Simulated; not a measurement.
# Sn2Na2, ωPBEh: a self-consistent calculation at fixed positions

Program: an electronic-structure code (development build), plane waves with its own PAW datasets. The cell is a known structure type with other elements put in, at an estimated volume. It was generated, and needn't be a real material.

## Input

Lengths are in Å, energies in eV and positions fractional. Keys for the starting density, mixing and convergence are left out.

```yaml
crystal:
  lattice:
    - [0.0, 3.625437, 3.625437]
    - [3.625437, 0.0, 3.625437]
    - [3.625437, 3.625437, 0.0]
  atoms:
    - { symbol: Sn, position: [0.5, 0.5, 0.5] }
    - { symbol: Sn, position: [0.75, 0.75, 0.75] }
    - { symbol: Na, position: [0.0, 0.0, 0.0] }
    - { symbol: Na, position: [0.25, 0.25, 0.25] }
kpoints:
  mp_grid: { grid: [3, 3, 3], shift: [0, 0, 0] }
magnetization:
  spin_polarized: false
scf:
  occupations: { method: fermi_dirac }
hamiltonian:
  pseudopotentials: { kind: paw }
  xc: wpbeh
basis:
  ecutwfc: 420
```

## Result

The hybrid ran on the mesh above. Its free energy and density were then corrected to a 4×4×4 mesh, by adding the change that a PBE run showed between the two meshes.

- Free energy: -15025.1278 eV per cell, -3756.2819 eV per atom (its zero depends on the PAW datasets)
- Valence electrons: 46
- k-points at the start of the run: 4
- Spin: not polarised

Electrons near each atom are the smooth valence density's integral over a sphere (radii in Å: Sn 1.40, Na 1.40). The spheres may overlap, only waves up to 11 Å⁻¹ are summed, and the values aren't ionic charges.

| Atom | Electrons |
|---|---|
| Sn 1 | 12.22 |
| Sn 2 | 12.22 |
| Na 3 | 8.36 |
| Na 4 | 8.36 |

Long-wave Fourier components of the smooth valence density, as the integral over the cell of the density times exp(-iG·r), in electrons:

| h k l | d, Å | Re | Im |
|---|---|---|---|
| 0 0 1 | 4.186 | -2.87 | 2.87 |
| 0 1 0 | 4.186 | -2.87 | 2.87 |
| 1 0 0 | 4.186 | -2.87 | 2.87 |
| 1 1 1 | 4.186 | -2.87 | -2.87 |
| 0 1 -1 | 2.564 | 26.3 | 0.00 |
| 1 0 -1 | 2.564 | 26.3 | 0.00 |
| 1 2 1 | 2.564 | 26.3 | 0.00 |
| 1 -1 0 | 2.564 | 26.3 | 0.00 |
| 2 1 1 | 2.564 | 26.3 | 0.00 |
| 1 1 2 | 2.564 | 26.3 | 0.00 |
| 0 2 1 | 2.186 | -0.14 | -0.14 |
| 1 1 -1 | 2.186 | -0.14 | 0.14 |
| 1 2 0 | 2.186 | -0.14 | -0.14 |
| 1 -1 1 | 2.186 | -0.14 | 0.14 |

This state isn't known to be the ground state.
